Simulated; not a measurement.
# Li4Be2Si2O8, a composed functional: a self-consistent calculation at fixed positions

Program: an electronic-structure code (development build), plane waves with its own PAW datasets. The cell is strained, with displaced atoms. It was generated, and needn't be a real material.

## Input

Lengths are in Å, energies in eV and positions fractional. Keys for the starting density, mixing and convergence are left out.

```yaml
crystal:
  lattice:
    - [4.689162, -0.128813, -0.003949]
    - [-0.136244, 4.836231, 0.125817]
    - [-0.040552, 0.156779, 6.013784]
  atoms:
    - { symbol: Li, position: [0.987437, 0.140102, 0.577903] }
    - { symbol: Li, position: [0.496884, 0.847175, 0.067312] }
    - { symbol: Li, position: [0.546465, 0.314747, 0.761911] }
    - { symbol: Li, position: [0.978923, 0.723131, 0.246855] }
    - { symbol: Be, position: [0.518503, 0.317451, 0.218361] }
    - { symbol: Be, position: [0.043327, 0.675232, 0.758925] }
    - { symbol: Si, position: [0.954523, 0.173178, 0.995047] }
    - { symbol: Si, position: [0.507001, 0.838956, 0.504105] }
    - { symbol: O, position: [0.366986, 0.1424, 0.046986] }
    - { symbol: O, position: [0.847799, 0.847104, 0.576486] }
    - { symbol: O, position: [0.425061, 0.153708, 0.456064] }
    - { symbol: O, position: [0.900493, 0.819109, 0.923298] }
    - { symbol: O, position: [0.419405, 0.648102, 0.265427] }
    - { symbol: O, position: [0.907403, 0.351083, 0.762281] }
    - { symbol: O, position: [0.883689, 0.334883, 0.203218] }
    - { symbol: O, position: [0.343005, 0.66007, 0.730406] }
kpoints:
  mp_grid: { grid: [4, 4, 3], shift: [0.0, 0.0, 0.5] }
magnetization:
  spin_polarized: false
scf:
  occupations: { method: fermi_dirac }
  lower_state_search: "off"
hamiltonian:
  pseudopotentials: { kind: paw }
  xc:
    exchange: { pbe: { weight: 1.0, kappa: 0.551, mu: 0.2531 } }
    correlation: { pbe: { weight: 1.0, beta: 0.0521 } }
basis:
  ecutwfc: 420
```

## Result

- Free energy: -6853.3607 eV per cell, -428.3350 eV per atom (its zero depends on the PAW datasets)
- Energy extrapolated to zero smearing: -6853.3607 eV per cell
- Valence electrons: 72
- k-points at the start of the run: 26
- Spin: not polarised

Electrons near each atom are the smooth valence density's integral over a sphere (radii in Å: Li 1.40, Be 1.31, Si 1.40, O 0.95). The spheres may overlap, only waves up to 11 Å⁻¹ are summed, and the values aren't ionic charges.

| Atom | Electrons |
|---|---|
| Li 1 | 5.83 |
| Li 2 | 6.09 |
| Li 3 | 4.23 |
| Li 4 | 3.35 |
| Be 5 | 4.46 |
| Be 6 | 6.25 |
| Si 7 | 6.21 |
| Si 8 | 6.40 |
| O 9 | 5.85 |
| O 10 | 5.96 |
| O 11 | 5.90 |
| O 12 | 5.88 |
| O 13 | 5.85 |
| O 14 | 5.99 |
| O 15 | 5.90 |
| O 16 | 5.91 |

Long-wave Fourier components of the smooth valence density, as the integral over the cell of the density times exp(-iG·r), in electrons:

| h k l | d, Å | Re | Im |
|---|---|---|---|
| 0 0 1 | 6.008 | 1.44 | 2.64 |
| 0 1 0 | 4.826 | 2.47 | 0.79 |
| 1 0 0 | 4.684 | -0.25 | 2.13 |
| 0 1 1 | 3.861 | -3.88 | -1.75 |
| 1 0 -1 | 3.704 | 6.23 | -7.39 |
| 1 0 1 | 3.684 | 0.20 | 6.77 |
| 0 1 -1 | 3.671 | 1.45 | -1.62 |
| 1 -1 0 | 3.458 | -1.88 | 0.93 |
| 1 1 0 | 3.272 | -0.41 | -0.08 |
| 1 -1 -1 | 3.052 | -0.34 | -4.73 |
| 0 0 2 | 3.004 | -4.86 | -5.17 |
| 1 -1 1 | 2.945 | -3.74 | -0.53 |
| 1 1 1 | 2.912 | -6.09 | 0.05 |
| 1 1 -1 | 2.836 | 2.90 | -6.16 |

This state isn't known to be the ground state.
